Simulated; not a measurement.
# K4Ge2As4, PBE0: a self-consistent calculation at fixed positions

Program: an electronic-structure code (development build), plane waves with its own PAW datasets. The cell is strained, with displaced atoms. It was generated, and needn't be a real material.

## Input

Lengths are in Å, energies in eV and positions fractional. Keys for the starting density, mixing and convergence are left out.

```yaml
crystal:
  lattice:
    - [0.037706, 0.004407, 6.73692]
    - [6.847042, -3.559123, 3.404365]
    - [6.842964, 3.622725, -3.327825]
  atoms:
    - { symbol: K, position: [0.314956, 0.034169, 0.673653] }
    - { symbol: K, position: [0.668659, 0.975623, 0.286062] }
    - { symbol: K, position: [0.169221, 0.688084, 0.021888] }
    - { symbol: K, position: [0.804348, 0.32728, 0.969114] }
    - { symbol: Ge, position: [0.249473, 0.511139, 0.486429] }
    - { symbol: Ge, position: [0.733357, 0.517037, 0.481394] }
    - { symbol: As, position: [0.31439, 0.796192, 0.42203] }
    - { symbol: As, position: [0.66981, 0.226378, 0.5526] }
    - { symbol: As, position: [0.174101, 0.439305, 0.780261] }
    - { symbol: As, position: [0.8223, 0.581887, 0.214148] }
kpoints:
  mp_grid: { grid: [2, 2, 2], shift: [0, 0, 0] }
magnetization:
  spin_polarized: false
scf:
  occupations: { method: fermi_dirac }
hamiltonian:
  pseudopotentials: { kind: paw }
  xc: pbe0
basis:
  ecutwfc: 420
```

## Result

The hybrid ran on the mesh above. Its free energy and density were then corrected to a 4×3×3 mesh, by adding the change that a PBE run showed between the two meshes.

- Free energy: -34180.1528 eV per cell, -3418.0153 eV per atom (its zero depends on the PAW datasets)
- Valence electrons: 124
- k-points at the start of the run: 8
- Spin: not polarised

Electrons near each atom are the smooth valence density's integral over a sphere (radii in Å: K 1.40, Ge 1.40, As 1.40). The spheres may overlap, only waves up to 11 Å⁻¹ are summed, and the values aren't ionic charges.

| Atom | Electrons |
|---|---|
| K 1 | 7.82 |
| K 2 | 7.83 |
| K 3 | 7.83 |
| K 4 | 7.82 |
| Ge 5 | 12.83 |
| Ge 6 | 12.82 |
| As 7 | 14.02 |
| As 8 | 13.99 |
| As 9 | 13.94 |
| As 10 | 14.04 |

Long-wave Fourier components of the smooth valence density, as its integral over the cell times exp(-iG·r), in electrons:

| h k l | d, Å | Re | Im |
|---|---|---|---|
| 0 1 1 | 6.845 | 30.7 | -0.16 |
| 0 0 1 | 6.387 | -34.7 | -4.66 |
| 0 1 0 | 6.338 | -35.3 | 3.28 |
| 1 1 0 | 6.071 | 1.29 | 0.89 |
| 1 0 -1 | 6.018 | -1.67 | 0.67 |
| 1 0 0 | 4.918 | -1.36 | -0.35 |
| 1 1 -1 | 4.912 | -1.53 | 1.29 |
| 1 1 1 | 4.021 | -20.7 | 1.63 |
| 1 2 0 | 3.994 | 20.0 | -4.23 |
| 1 0 -2 | 3.987 | -21.6 | 0.93 |
| 1 -1 -1 | 3.966 | 18.6 | 1.28 |
| 0 1 2 | 3.868 | -22.6 | -6.66 |
| 0 2 1 | 3.836 | -21.7 | 2.49 |
| 1 2 1 | 3.798 | -1.03 | 0.21 |

This state isn't known to be the ground state.
